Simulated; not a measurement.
# Dy2Sb4Ag2, PBE: a self-consistent calculation at fixed positions

Program: an electronic-structure code (development build), plane waves with its own PAW datasets. The cell matches entry 1509300 of the Crystallography Open Database, at 0.975 times its volume per atom.

## Input

Lengths are in Å, energies in eV and positions fractional. Keys for the starting density, mixing and convergence are left out.

```yaml
crystal:
  lattice:
    - [4.23004926, 0.0, 0.0]
    - [0.0, 4.23004926, 0.0]
    - [0.0, 0.0, 10.36736917]
  atoms:
    - { symbol: Dy, position: [0.25, 0.25, 0.2651], spin: 5.0 }
    - { symbol: Dy, position: [0.75, 0.75, 0.7349], spin: -5.0 }
    - { symbol: Sb, position: [0.25, 0.25, 0.8148], spin: 0.0 }
    - { symbol: Sb, position: [0.75, 0.75, 0.1852], spin: 0.0 }
    - { symbol: Ag, position: [0.75, 0.25, 0.0], spin: 0.0 }
    - { symbol: Ag, position: [0.25, 0.75, 0.0], spin: 0.0 }
    - { symbol: Sb, position: [0.75, 0.25, 0.5], spin: 0.0 }
    - { symbol: Sb, position: [0.25, 0.75, 0.5], spin: 0.0 }
kpoints:
  mp_grid: { grid: [4, 4, 2], shift: [0.0, 0.0, 0.5] }
magnetization:
  spin_polarized: true
scf:
  occupations: { method: fermi_dirac, width: 0.0263 }
hamiltonian:
  pseudopotentials: { kind: paw }
  xc: pbe
basis:
  ecutwfc: 420
```

## Result

- Free energy: -62334.4159 eV per cell, -7791.8020 eV per atom (its zero depends on the PAW datasets)
- Energy extrapolated to zero smearing: -62334.3964 eV per cell
- Valence electrons: 138
- k-points at the start of the run: 16 (the crystal's symmetry wasn't imposed)
- Spin: collinear
- Total spin moment of the cell: about 0.0 μB

Electrons near each atom are the smooth valence density's integral over a sphere (radii in Å: Dy 1.40, Sb 1.40, Ag 1.40). The spheres may overlap, only waves up to 11 Å⁻¹ are summed, and the values aren't ionic charges. The spin moments are the program's own, from other spheres that don't overlap.

| Atom | Electrons | Spin moment, μB |
|---|---|---|
| Dy 1 | 17.86 | 4.67 |
| Dy 2 | 17.86 | -4.67 |
| Sb 3 | 13.26 | 0.00 |
| Sb 4 | 13.26 | 0.00 |
| Ag 5 | 18.12 | 0.00 |
| Ag 6 | 18.12 | 0.00 |
| Sb 7 | 13.19 | 0.00 |
| Sb 8 | 13.19 | 0.00 |

Long-wave Fourier components of the smooth valence density, as its integral over the cell times exp(-iG·r), in electrons:

| h k l | d, Å | Re | Im |
|---|---|---|---|
| 0 0 1 | 10.367 | 15.8 | 0.00 |
| 0 0 2 | 5.184 | 7.68 | 0.00 |
| 0 1 1 | 3.917 | -9.67 | 0.00 |
| 0 1 -1 | 3.917 | 9.67 | 0.00 |
| 1 0 1 | 3.917 | -9.67 | 0.00 |
| 1 0 -1 | 3.917 | 9.67 | 0.00 |
| 0 0 3 | 3.456 | -2.86 | 0.00 |
| 0 1 2 | 3.277 | 18.9 | 0.00 |
| 0 1 -2 | 3.277 | -18.9 | 0.00 |
| 1 0 2 | 3.277 | 18.9 | 0.00 |
| 1 0 -2 | 3.277 | -18.9 | 0.00 |
| 1 1 0 | 2.991 | 0.23 | 0.00 |
| 1 -1 0 | 2.991 | -0.23 | 0.00 |
| 1 1 1 | 2.874 | 2.85 | 0.00 |

This state isn't known to be the ground state. An open f shell has many self-consistent states, and a run often ends in a higher one.
